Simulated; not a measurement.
# B3NaBa4N6K2Ag4P2S8, a composed functional: a self-consistent calculation at fixed positions

Program: an electronic-structure code (development build), plane waves with its own PAW datasets. The cell is a stack of two films. It was generated, and needn't be a real material.

## Input

Lengths are in Å, energies in eV and positions fractional. Keys for the starting density, mixing and convergence are left out.

```yaml
crystal:
  lattice:
    - [6.600662, 0.13412, 0.118133]
    - [-2.628655, -6.143581, -0.093903]
    - [0.294272, 0.132342, 16.021011]
  atoms:
    - { symbol: B, position: [0.348449, 0.153537, 0.257947] }
    - { symbol: B, position: [0.846326, 0.660777, 0.258503] }
    - { symbol: B, position: [0.592852, 0.902123, 0.062317] }
    - { symbol: Na, position: [0.089695, 0.417737, 0.057403] }
    - { symbol: Ba, position: [0.351615, 0.666751, 0.253961] }
    - { symbol: Ba, position: [0.095866, 0.895942, 0.063556] }
    - { symbol: Ba, position: [0.819046, 0.127966, 0.260205] }
    - { symbol: Ba, position: [0.590002, 0.39884, 0.064478] }
    - { symbol: "N", position: [0.266853, 0.252097, 0.190702] }
    - { symbol: "N", position: [0.933926, 0.580799, 0.190666] }
    - { symbol: "N", position: [0.411041, 0.058039, 0.322265] }
    - { symbol: "N", position: [0.755826, 0.731039, 0.316353] }
    - { symbol: "N", position: [0.42136, 0.72941, 0.064097] }
    - { symbol: "N", position: [0.757878, 0.073091, 0.06752] }
    - { symbol: K, position: [0.187551, 0.180944, 0.506542] }
    - { symbol: K, position: [0.599329, 0.802606, 0.78633] }
    - { symbol: Ag, position: [0.553461, 0.842918, 0.580016] }
    - { symbol: Ag, position: [0.942909, 0.42628, 0.858518] }
    - { symbol: Ag, position: [0.860875, 0.534323, 0.440504] }
    - { symbol: Ag, position: [0.242061, 0.131336, 0.717104] }
    - { symbol: P, position: [0.894706, 0.493378, 0.643508] }
    - { symbol: P, position: [0.292357, 0.09658, 0.926157] }
    - { symbol: S, position: [0.654976, 0.08169, 0.457717] }
    - { symbol: S, position: [0.072469, 0.695515, 0.738583] }
    - { symbol: S, position: [0.095647, 0.657861, 0.55621] }
    - { symbol: S, position: [0.481794, 0.267709, 0.84325] }
    - { symbol: S, position: [0.565649, 0.477778, 0.636138] }
    - { symbol: S, position: [0.958391, 0.067191, 0.913426] }
    - { symbol: S, position: [0.865902, 0.146482, 0.660022] }
    - { symbol: S, position: [0.280335, 0.755668, 0.935169] }
kpoints:
  mp_grid: { grid: [3, 3, 2], shift: [0.0, 0.5, 0.5] }
magnetization:
  spin_polarized: false
scf:
  occupations: { method: fermi_dirac }
  lower_state_search: "off"
hamiltonian:
  pseudopotentials: { kind: paw }
  xc: { exchange: rpw86, correlation: lyp }
basis:
  ecutwfc: 420
```

## Result

- Free energy: -70847.6741 eV per cell, -2361.5891 eV per atom (its zero depends on the PAW datasets)
- Energy extrapolated to zero smearing: -70847.5303 eV per cell
- Valence electrons: 240
- k-points at the start of the run: 9
- Spin: not polarised

Electrons near each atom are the smooth valence density's integral over a sphere (radii in Å: B 1.15, Na 1.40, Ba 1.40, N 1.02, K 1.40, Ag 1.40, P 1.39, S 1.32). The spheres may overlap, only waves up to 11 Å⁻¹ are summed, and the values aren't ionic charges.

| Atom | Electrons |
|---|---|
| B 1 | 3.74 |
| B 2 | 4.48 |
| B 3 | 5.34 |
| Na 4 | 8.38 |
| Ba 5 | 7.39 |
| Ba 6 | 7.56 |
| Ba 7 | 7.38 |
| Ba 8 | 7.40 |
| N 9 | 4.88 |
| N 10 | 4.99 |
| N 11 | 4.93 |
| N 12 | 5.12 |
| N 13 | 5.21 |
| N 14 | 5.22 |
| K 15 | 7.81 |
| K 16 | 7.86 |
| Ag 17 | 17.99 |
| Ag 18 | 17.97 |
| Ag 19 | 17.94 |
| Ag 20 | 17.95 |
| P 21 | 5.42 |
| P 22 | 5.49 |
| S 23 | 5.15 |
| S 24 | 5.49 |
| S 25 | 5.68 |
| S 26 | 5.73 |
| S 27 | 5.38 |
| S 28 | 5.41 |
| S 29 | 5.31 |
| S 30 | 5.41 |

Long-wave Fourier components of the smooth valence density, as its integral over the cell times exp(-iG·r), in electrons:

| h k l | d, Å | Re | Im |
|---|---|---|---|
| 0 0 1 | 16.012 | -0.35 | 16.8 |
| 0 0 2 | 8.006 | 0.63 | -12.2 |
| 0 1 0 | 6.088 | -3.79 | -2.79 |
| 1 0 0 | 6.014 | 13.3 | 3.95 |
| 0 1 -1 | 5.720 | -12.6 | -19.7 |
| 1 0 1 | 5.681 | 22.4 | -15.0 |
| 0 1 1 | 5.662 | 5.47 | -5.17 |
| 1 0 -1 | 5.581 | -0.20 | -19.9 |
| 1 -1 0 | 5.577 | -20.2 | -3.45 |
| 0 0 3 | 5.337 | -5.16 | -1.09 |
| 1 -1 1 | 5.332 | -4.78 | 9.37 |
| 1 -1 -1 | 5.204 | -2.36 | 5.56 |
| 0 1 -2 | 4.882 | -16.3 | 24.1 |
| 1 0 2 | 4.872 | -11.2 | 30.1 |

This state isn't known to be the ground state.
